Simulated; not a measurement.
# Ge6La2, r2SCAN: a self-consistent calculation at fixed positions

Program: an electronic-structure code (development build), plane waves with its own PAW datasets. The cell is a known structure type with other elements put in, at an estimated volume. It was generated, and needn't be a real material.

## Input

Lengths are in Å, energies in eV and positions fractional. Keys for the starting density, mixing and convergence are left out.

```yaml
crystal:
  lattice:
    - [-3.985179, 0.0, 0.0]
    - [0.0, -4.029741, 0.0]
    - [0.0, 2.014871, 10.085563]
  atoms:
    - { symbol: Ge, position: [0.5, 0.905, 0.81] }
    - { symbol: Ge, position: [0.0, 0.265, 0.53] }
    - { symbol: La, position: [0.5, 0.775, 0.55] }
    - { symbol: Ge, position: [0.5, 0.155, 0.31] }
    - { symbol: La, position: [0.0, 0.0, 0.0] }
    - { symbol: Ge, position: [0.0, 0.632, 0.264] }
    - { symbol: Ge, position: [0.5, 0.54, 0.08] }
    - { symbol: Ge, position: [0.0, 0.394, 0.788] }
kpoints:
  mp_grid: { grid: [5, 5, 2], shift: [0.5, 0.5, 0.0] }
magnetization:
  spin_polarized: false
scf:
  occupations: { method: fermi_dirac }
  lower_state_search: "off"
hamiltonian:
  pseudopotentials: { kind: paw }
  xc: r2scan
basis:
  ecutwfc: 500
```

## Result

- Free energy: -38346.7065 eV per cell, -4793.3383 eV per atom (its zero depends on the PAW datasets)
- Energy extrapolated to zero smearing: -38346.6382 eV per cell
- Valence electrons: 106
- k-points at the start of the run: 18
- Spin: not polarised

Electrons near each atom are the smooth valence density's integral over a sphere (radii in Å: Ge 1.40, La 1.40). The spheres may overlap, only waves up to 11 Å⁻¹ are summed, and the values aren't ionic charges.

| Atom | Electrons |
|---|---|
| Ge 1 | 13.10 |
| Ge 2 | 13.16 |
| La 3 | 8.48 |
| Ge 4 | 12.71 |
| La 5 | 8.49 |
| Ge 6 | 12.78 |
| Ge 7 | 13.00 |
| Ge 8 | 12.89 |

Long-wave Fourier components of the smooth valence density, as its integral over the cell times exp(-iG·r), in electrons:

| h k l | d, Å | Re | Im |
|---|---|---|---|
| 0 0 1 | 10.086 | 1.06 | -1.18 |
| 0 0 2 | 5.043 | -8.83 | 5.17 |
| 1 0 0 | 3.985 | 0.04 | 0.00 |
| 0 1 0 | 3.952 | -5.64 | -4.03 |
| 0 1 -1 | 3.952 | -5.64 | 4.03 |
| 1 0 1 | 3.706 | -7.85 | 5.19 |
| 1 0 -1 | 3.706 | -7.85 | -5.19 |
| 0 1 -2 | 3.457 | -1.78 | -17.6 |
| 0 1 1 | 3.457 | -1.80 | 17.6 |
| 0 0 3 | 3.362 | -10.2 | 1.37 |
| 1 0 2 | 3.127 | 0.62 | -0.02 |
| 1 0 -2 | 3.127 | 0.62 | 0.02 |
| 0 1 2 | 2.851 | 5.44 | 7.65 |
| 0 1 -3 | 2.851 | 5.44 | -7.65 |

This state isn't known to be the ground state.
